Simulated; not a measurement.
# Sr6Ge4N4, a composed functional: a self-consistent calculation at fixed positions

Program: an electronic-structure code (development build), plane waves with its own PAW datasets. The cell is disordered. It was generated, and needn't be a real material.

## Input

Lengths are in Å, energies in eV and positions fractional. Keys for the starting density, mixing and convergence are left out.

```yaml
crystal:
  lattice:
    - [7.053845, -0.267538, 1.364247]
    - [-0.405966, 6.346384, -0.346595]
    - [-1.439323, 0.296353, 6.905358]
  atoms:
    - { symbol: Sr, position: [0.294206, 0.402419, 0.648564] }
    - { symbol: Sr, position: [0.594004, 0.19869, 0.974001] }
    - { symbol: Sr, position: [0.830057, 0.780154, 0.001553] }
    - { symbol: Sr, position: [0.10397, 0.252496, 0.077706] }
    - { symbol: Sr, position: [0.280543, 0.776212, 0.044122] }
    - { symbol: Sr, position: [0.117292, 0.931195, 0.464525] }
    - { symbol: Ge, position: [0.447818, 0.458938, 0.269159] }
    - { symbol: Ge, position: [0.498435, 0.797811, 0.496648] }
    - { symbol: Ge, position: [0.721713, 0.278911, 0.377414] }
    - { symbol: Ge, position: [0.902536, 0.422734, 0.755575] }
    - { symbol: "N", position: [0.826357, 0.682795, 0.582396] }
    - { symbol: "N", position: [0.735826, 0.939269, 0.329041] }
    - { symbol: "N", position: [0.929573, 0.082615, 0.746895] }
    - { symbol: "N", position: [0.526333, 0.573602, 0.898138] }
kpoints:
  mp_grid: { grid: [3, 3, 3], shift: [0.0, 0.5, 0.0] }
magnetization:
  spin_polarized: false
scf:
  occupations: { method: gaussian, width: 0.1931 }
  lower_state_search: "off"
hamiltonian:
  pseudopotentials: { kind: paw }
  xc: { exchange: r2scan, correlation: pbesol }
basis:
  ecutwfc: 500
```

## Result

- Free energy: -40140.8827 eV per cell, -2867.2059 eV per atom (its zero depends on the PAW datasets)
- Energy extrapolated to zero smearing: -40140.8090 eV per cell
- Valence electrons: 136
- k-points at the start of the run: 14
- Spin: not polarised

Electrons near each atom are the smooth valence density's integral over a sphere (radii in Å: Sr 1.40, Ge 1.40, N 1.02). The spheres may overlap, only waves up to 11 Å⁻¹ are summed, and the values aren't ionic charges.

| Atom | Electrons |
|---|---|
| Sr 1 | 8.14 |
| Sr 2 | 8.16 |
| Sr 3 | 8.14 |
| Sr 4 | 8.16 |
| Sr 5 | 8.18 |
| Sr 6 | 8.09 |
| Ge 7 | 13.07 |
| Ge 8 | 12.72 |
| Ge 9 | 12.76 |
| Ge 10 | 12.98 |
| N 11 | 4.44 |
| N 12 | 4.58 |
| N 13 | 4.56 |
| N 14 | 4.61 |

Long-wave Fourier components of the smooth valence density, as its integral over the cell times exp(-iG·r), in electrons:

| h k l | d, Å | Re | Im |
|---|---|---|---|
| 1 0 0 | 7.145 | -9.51 | 12.9 |
| 0 0 1 | 7.059 | -7.04 | -3.39 |
| 0 1 0 | 6.330 | -14.0 | -4.82 |
| 1 0 -1 | 5.062 | 10.3 | -24.1 |
| 1 -1 0 | 5.020 | 2.98 | 9.64 |
| 1 0 1 | 4.982 | 4.20 | 15.5 |
| 0 1 -1 | 4.713 | -1.65 | 1.25 |
| 0 1 1 | 4.712 | -4.51 | -11.6 |
| 1 1 0 | 4.499 | 17.3 | -6.41 |
| 1 -1 -1 | 4.112 | 3.59 | 3.48 |
| 1 -1 1 | 4.070 | 1.91 | -11.2 |
| 1 1 -1 | 3.812 | -16.2 | 25.1 |
| 1 1 1 | 3.777 | 7.59 | -10.9 |
| 2 0 0 | 3.572 | 4.11 | 11.3 |

This state isn't known to be the ground state.
